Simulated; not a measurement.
# Mn4Ca2O8, PBE +U: a self-consistent calculation at fixed positions

Program: an electronic-structure code (development build), plane waves with its own PAW datasets. The cell is a known structure type with other elements put in, at an estimated volume. It was generated, and needn't be a real material.

## Input

Lengths are in Å, energies in eV and positions fractional. Keys for the starting density, mixing and convergence are left out.

```yaml
crystal:
  lattice:
    - [0.0, 0.0, 3.14449432]
    - [0.0, -10.00302262, 0.0]
    - [4.87667369, 0.0, 1.57224767]
  atoms:
    - { symbol: Mn, position: [0.874, 0.935, 0.252] }
    - { symbol: Mn, position: [0.126, 0.065, 0.748] }
    - { symbol: Mn, position: [0.874, 0.565, 0.252] }
    - { symbol: Mn, position: [0.126, 0.435, 0.748] }
    - { symbol: Ca, position: [0.616, 0.75, 0.768] }
    - { symbol: Ca, position: [0.384, 0.25, 0.232] }
    - { symbol: O, position: [0.5, 0.0, 0.0] }
    - { symbol: O, position: [0.5, 0.5, 0.0] }
    - { symbol: O, position: [0.94, 0.75, 0.12] }
    - { symbol: O, position: [0.06, 0.25, 0.88] }
    - { symbol: O, position: [0.764, 0.1, 0.472] }
    - { symbol: O, position: [0.236, 0.9, 0.528] }
    - { symbol: O, position: [0.764, 0.4, 0.472] }
    - { symbol: O, position: [0.236, 0.6, 0.528] }
kpoints:
  mp_grid: { grid: [6, 2, 4], shift: [0.0, 0.0, 0.0] }
magnetization:
  spin_polarized: true
scf:
  occupations: { method: fermi_dirac }
hamiltonian:
  pseudopotentials: { kind: paw }
  xc: pbe
  hubbard:
    projectors: atomic
    sites:
      - { species: Mn, l: d, u_eff: 2.49 }
      - { species: O, l: p, u_eff: 2.53 }
basis:
  ecutwfc: 420
```

## Result

- Free energy: -23766.5938 eV per cell, -1697.6138 eV per atom (its zero depends on the PAW datasets)
- Energy extrapolated to zero smearing: -23766.5497 eV per cell
- Valence electrons: 128
- k-points at the start of the run: 28
- Spin: collinear
- Total spin moment of the cell: about 16.0 μB

Electrons near each atom are the smooth valence density's integral over a sphere (radii in Å: Mn 1.40, Ca 1.40, O 0.95). The spheres may overlap, only waves up to 11 Å⁻¹ are summed, and the values aren't ionic charges. The spin moments are the program's own, from other spheres that don't overlap.

| Atom | Electrons | Spin moment, μB |
|---|---|---|
| Mn 1 | 14.71 | 3.46 |
| Mn 2 | 14.71 | 3.46 |
| Mn 3 | 14.71 | 3.46 |
| Mn 4 | 14.71 | 3.46 |
| Ca 5 | 8.59 | 0.01 |
| Ca 6 | 8.59 | 0.01 |
| O 7 | 5.71 | -0.01 |
| O 8 | 5.71 | -0.01 |
| O 9 | 5.74 | -0.01 |
| O 10 | 5.74 | -0.01 |
| O 11 | 5.72 | -0.04 |
| O 12 | 5.72 | -0.04 |
| O 13 | 5.72 | -0.04 |
| O 14 | 5.72 | -0.04 |

Long-wave Fourier components of the smooth valence density, as its integral over the cell times exp(-iG·r), in electrons:

| h k l | d, Å | Re | Im |
|---|---|---|---|
| 0 2 0 | 5.002 | 25.9 | 0.00 |
| 0 0 1 | 4.877 | -1.60 | 0.00 |
| 0 1 1 | 4.383 | 10.0 | 0.00 |
| 0 1 -1 | 4.383 | -10.0 | 0.00 |
| 0 2 1 | 3.492 | -5.27 | 0.00 |
| 0 2 -1 | 3.492 | -5.27 | 0.00 |
| 1 0 0 | 2.993 | 21.2 | 0.00 |
| 1 0 1 | 2.993 | 21.2 | 0.00 |
| 1 1 0 | 2.867 | -11.3 | 0.00 |
| 1 1 1 | 2.867 | 11.3 | 0.00 |
| 1 -1 0 | 2.867 | 11.3 | 0.00 |
| 1 -1 1 | 2.867 | -11.3 | 0.00 |
| 0 3 1 | 2.752 | 38.1 | 0.00 |
| 0 3 -1 | 2.752 | -38.1 | 0.00 |

This state isn't known to be the ground state.
